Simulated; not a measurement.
# Cr2Cl6, PBE +U: a self-consistent calculation at fixed positions

Program: an electronic-structure code (development build), plane waves with its own PAW datasets. The cell is a known structure type with other elements put in, at an estimated volume. It was generated, and needn't be a real material.

## Input

Lengths are in Å, energies in eV and positions fractional. Keys for the starting density, mixing and convergence are left out.

```yaml
crystal:
  lattice:
    - [3.009607, 5.212784, 0.0]
    - [-3.009607, 5.212784, 0.0]
    - [0.0, -3.475189, 5.675179]
  atoms:
    - { symbol: Cr, position: [0.0, 0.0, 0.0], spin: 3.0 }
    - { symbol: Cr, position: [0.5, 0.5, 0.5], spin: -3.0 }
    - { symbol: Cl, position: [0.908, 0.592, 0.75] }
    - { symbol: Cl, position: [0.25, 0.908, 0.75] }
    - { symbol: Cl, position: [0.592, 0.25, 0.75] }
    - { symbol: Cl, position: [0.092, 0.408, 0.25] }
    - { symbol: Cl, position: [0.75, 0.092, 0.25] }
    - { symbol: Cl, position: [0.408, 0.75, 0.25] }
kpoints:
  mp_grid: { grid: [4, 4, 3], shift: [0.0, 0.0, 0.5] }
magnetization:
  spin_polarized: true
scf:
  occupations: { method: fermi_dirac }
hamiltonian:
  pseudopotentials: { kind: paw }
  xc: pbe
  hubbard:
    projectors: all-electron-ortho-atomic
    sites: [{ species: Cr, l: d, u_eff: 5.16 }]
    double_counting: amf
basis:
  ecutwfc: 420
```

## Result

- Free energy: -13244.7045 eV per cell, -1655.5881 eV per atom (its zero depends on the PAW datasets)
- Energy extrapolated to zero smearing: -13244.7042 eV per cell
- Valence electrons: 70
- k-points at the start of the run: 26
- Spin: collinear
- Total spin moment of the cell: about 0.0 μB

Electrons near each atom are the smooth valence density's integral over a sphere (radii in Å: Cr 1.40, Cl 1.28). The spheres may overlap, only waves up to 11 Å⁻¹ are summed, and the values aren't ionic charges. The spin moments are the program's own, from other spheres that don't overlap.

| Atom | Electrons | Spin moment, μB |
|---|---|---|
| Cr 1 | 12.97 | 0.67 |
| Cr 2 | 12.97 | -0.67 |
| Cl 3 | 6.21 | 0.00 |
| Cl 4 | 6.21 | -0.01 |
| Cl 5 | 6.21 | 0.01 |
| Cl 6 | 6.21 | 0.00 |
| Cl 7 | 6.21 | -0.01 |
| Cl 8 | 6.21 | 0.01 |

Long-wave Fourier components of the smooth valence density, as its integral over the cell times exp(-iG·r), in electrons:

| h k l | d, Å | Re | Im |
|---|---|---|---|
| 0 1 -1 | 4.446 | 23.1 | 0.00 |
| 1 0 -1 | 4.446 | 23.1 | 0.00 |
| 1 1 0 | 4.446 | 23.1 | 0.00 |
| 0 1 1 | 3.297 | 18.5 | 0.00 |
| 1 1 -2 | 3.297 | 18.5 | 0.00 |
| 1 0 1 | 3.297 | 18.5 | 0.00 |
| 1 2 -1 | 3.010 | 8.01 | 0.00 |
| 1 -1 0 | 3.010 | 8.01 | 0.00 |
| 2 1 -1 | 3.010 | 8.01 | 0.00 |
| 0 0 2 | 2.838 | -1.44 | 0.00 |
| 1 2 0 | 2.659 | 14.9 | 0.00 |
| 1 2 -2 | 2.659 | -14.9 | 0.00 |
| 1 -1 1 | 2.659 | 14.9 | 0.00 |
| 1 -1 -1 | 2.659 | -14.9 | 0.00 |

This state isn't known to be the ground state.
